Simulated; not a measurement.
# F4, PBE: a self-consistent calculation at fixed positions

Program: an electronic-structure code (development build), plane waves with its own PAW datasets. The cell matches entry 9012471 of the Crystallography Open Database, at 1.032 times its volume per atom.

## Input

Lengths are in Å, energies in eV and positions fractional. Keys for the starting density, mixing and convergence are left out.

```yaml
crystal:
  lattice:
    - [2.779485, 1.657584, 0.0]
    - [2.779485, -1.657584, 0.0]
    - [1.552479, 0.0, -7.19636]
  atoms:
    - { symbol: F, position: [0.0504, 0.0504, 0.9004] }
    - { symbol: F, position: [0.9496, 0.9496, 0.0996] }
    - { symbol: F, position: [0.505, 0.505, 0.4] }
    - { symbol: F, position: [0.495, 0.495, 0.6] }
kpoints:
  mp_grid: { grid: [6, 6, 3], shift: [0.0, 0.0, 0.0] }
magnetization:
  spin_polarized: false
scf:
  occupations: { method: fermi_dirac, width: 0.0861 }
  lower_state_search: "off"
hamiltonian:
  pseudopotentials: { kind: paw }
  xc: pbe
basis:
  ecutwfc: 420
```

## Result

- Free energy: -3222.3737 eV per cell, -805.5934 eV per atom (its zero depends on the PAW datasets)
- Energy extrapolated to zero smearing: -3222.3737 eV per cell
- Valence electrons: 28
- k-points at the start of the run: 34
- Spin: not polarised

Electrons near each atom are the smooth valence density's integral over a sphere (radii in Å: F 0.96). The spheres may overlap, only waves up to 11 Å⁻¹ are summed, and the values aren't ionic charges.

| Atom | Electrons |
|---|---|
| F 1 | 6.53 |
| F 2 | 6.53 |
| F 3 | 6.52 |
| F 4 | 6.52 |

Long-wave Fourier components of the smooth valence density, as its integral over the cell times exp(-iG·r), in electrons:

| h k l | d, Å | Re | Im |
|---|---|---|---|
| 0 0 2 | 3.598 | 7.08 | 0.00 |
| 0 1 0 | 2.830 | -0.48 | 0.00 |
| 1 0 0 | 2.830 | -0.48 | 0.00 |
| 1 1 1 | 2.740 | 1.49 | 0.00 |
| 0 1 1 | 2.738 | 17.6 | 0.00 |
| 1 0 1 | 2.738 | 17.6 | 0.00 |
| 1 1 0 | 2.717 | 17.7 | 0.00 |
| 0 1 -1 | 2.540 | 13.0 | 0.00 |
| 1 0 -1 | 2.540 | 13.0 | 0.00 |
| 1 1 2 | 2.429 | 10.7 | 0.00 |
| 0 0 3 | 2.399 | 0.06 | 0.00 |
| 1 1 -1 | 2.381 | -4.13 | 0.00 |
| 0 1 2 | 2.354 | 2.26 | 0.00 |
| 1 0 2 | 2.354 | 2.26 | 0.00 |

This state isn't known to be the ground state.
